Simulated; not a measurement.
# ZnNaSb, r2SCAN: a self-consistent calculation at fixed positions

Program: an electronic-structure code (development build), plane waves with its own PAW datasets. The cell is a known structure type with other elements put in, then strained and with its atoms displaced. It was generated, and needn't be a real material.

## Input

Lengths are in Å, energies in eV and positions fractional. Keys for the starting density, mixing and convergence are left out.

```yaml
crystal:
  lattice:
    - [0.002558, 2.929878, 2.942625]
    - [2.920434, 0.004307, 2.940875]
    - [2.915441, 2.923137, 0.0093]
  atoms:
    - { symbol: Zn, position: [0.751793, 0.745687, 0.743051] }
    - { symbol: Na, position: [0.253225, 0.255061, 0.248968] }
    - { symbol: Sb, position: [0.994682, 0.99798, 0.012777] }
kpoints:
  mp_grid: { grid: [5, 5, 5], shift: [0.5, 0.0, 0.5] }
magnetization:
  spin_polarized: false
scf:
  occupations: { method: fermi_dirac }
  lower_state_search: "off"
hamiltonian:
  pseudopotentials: { kind: paw }
  xc: r2scan
basis:
  ecutwfc: 500
```

## Result

- Free energy: -11312.2968 eV per cell, -3770.7656 eV per atom (its zero depends on the PAW datasets)
- Energy extrapolated to zero smearing: -11312.2966 eV per cell
- Valence electrons: 36
- k-points at the start of the run: 63
- Spin: not polarised

Electrons near each atom are the smooth valence density's integral over a sphere (radii in Å: Zn 1.40, Na 1.40, Sb 1.40). The spheres may overlap, only waves up to 11 Å⁻¹ are summed, and the values aren't ionic charges.

| Atom | Electrons |
|---|---|
| Zn 1 | 11.74 |
| Na 2 | 8.98 |
| Sb 3 | 13.74 |

Long-wave Fourier components of the smooth valence density, as the integral over the cell of the density times exp(-iG·r), in electrons:

| h k l | d, Å | Re | Im |
|---|---|---|---|
| 1 1 1 | 3.385 | 10.7 | -2.38 |
| 1 0 0 | 3.381 | 9.80 | 2.39 |
| 0 1 0 | 3.378 | 9.38 | 2.18 |
| 0 0 1 | 3.371 | 9.46 | 1.26 |
| 1 1 0 | 2.937 | -6.14 | 0.61 |
| 1 0 1 | 2.924 | -6.15 | -0.59 |
| 0 1 1 | 2.917 | -6.14 | -1.01 |
| 2 1 1 | 2.076 | 18.1 | -0.04 |
| 1 2 1 | 2.072 | 18.0 | 0.02 |
| 0 1 -1 | 2.068 | 18.0 | 0.24 |
| 1 0 -1 | 2.067 | 17.9 | 0.17 |
| 1 -1 0 | 2.066 | 18.0 | -0.07 |
| 1 1 2 | 2.064 | 17.9 | -0.22 |
| 2 2 1 | 1.772 | 4.02 | 0.93 |

This state isn't known to be the ground state.
